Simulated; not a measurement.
# Cr2Se4Li2, r2SCAN: a self-consistent calculation at fixed positions

Program: an electronic-structure code (development build), plane waves with its own PAW datasets. The cell is a known structure type with other elements put in, at an estimated volume. It was generated, and needn't be a real material.

## Input

Lengths are in Å, energies in eV and positions fractional. Keys for the starting density, mixing and convergence are left out.

```yaml
crystal:
  lattice:
    - [0.0, 5.32048511, 0.0]
    - [5.89814527, -2.66024206, 0.0]
    - [2.09317174, 0.0, -4.90334415]
  atoms:
    - { symbol: Cr, position: [0.56712, 0.56902, 0.66451] }
    - { symbol: Cr, position: [0.0019, 0.56902, 0.16451] }
    - { symbol: Se, position: [0.52784, 0.4883, 0.26396] }
    - { symbol: Se, position: [0.96046, 0.4883, 0.76396] }
    - { symbol: Se, position: [0.75356, 0.97984, 0.50724] }
    - { symbol: Se, position: [0.22628, 0.97984, 0.00724] }
    - { symbol: Li, position: [0.741, 0.0, 0.999] }
    - { symbol: Li, position: [0.259, 0.0, 0.499] }
kpoints:
  mp_grid: { grid: [4, 4, 4], shift: [0.0, 0.0, 0.5] }
magnetization:
  spin_polarized: false
scf:
  occupations: { method: cold, width: 0.0147 }
  lower_state_search: "off"
hamiltonian:
  pseudopotentials: { kind: paw }
  xc: r2scan
basis:
  ecutwfc: 500
```

## Result

- Free energy: -29090.0945 eV per cell, -3636.2618 eV per atom (its zero depends on the PAW datasets)
- Energy extrapolated to zero smearing: -29090.0941 eV per cell
- Valence electrons: 98
- k-points at the start of the run: 20
- Spin: not polarised

Electrons near each atom are the smooth valence density's integral over a sphere (radii in Å: Cr 1.40, Se 1.40, Li 1.40). The spheres may overlap, only waves up to 11 Å⁻¹ are summed, and the values aren't ionic charges.

| Atom | Electrons |
|---|---|
| Cr 1 | 13.34 |
| Cr 2 | 13.34 |
| Se 3 | 15.18 |
| Se 4 | 15.18 |
| Se 5 | 15.18 |
| Se 6 | 15.18 |
| Li 7 | 2.72 |
| Li 8 | 2.72 |

Long-wave Fourier components of the smooth valence density, as its integral over the cell times exp(-iG·r), in electrons:

| h k l | d, Å | Re | Im |
|---|---|---|---|
| 0 1 0 | 5.425 | -17.1 | 11.8 |
| 1 0 0 | 4.777 | 2.89 | 10.5 |
| 1 -1 0 | 4.777 | 2.89 | -10.5 |
| 1 0 1 | 3.762 | 8.29 | -16.0 |
| 1 -1 -1 | 3.762 | -8.29 | -16.0 |
| 1 0 -1 | 3.159 | 18.4 | -26.8 |
| 1 -1 1 | 3.159 | -18.4 | -26.8 |
| 1 1 1 | 3.027 | 5.75 | -21.2 |
| 1 -2 -1 | 3.027 | -5.75 | -21.2 |
| 1 1 0 | 2.991 | -0.25 | -7.31 |
| 1 -2 0 | 2.991 | -0.25 | 7.31 |
| 0 2 0 | 2.712 | 54.4 | -5.33 |
| 2 -1 0 | 2.660 | -56.9 | 0.00 |
| 0 1 2 | 2.660 | 56.9 | 9.04 |

This state isn't known to be the ground state.
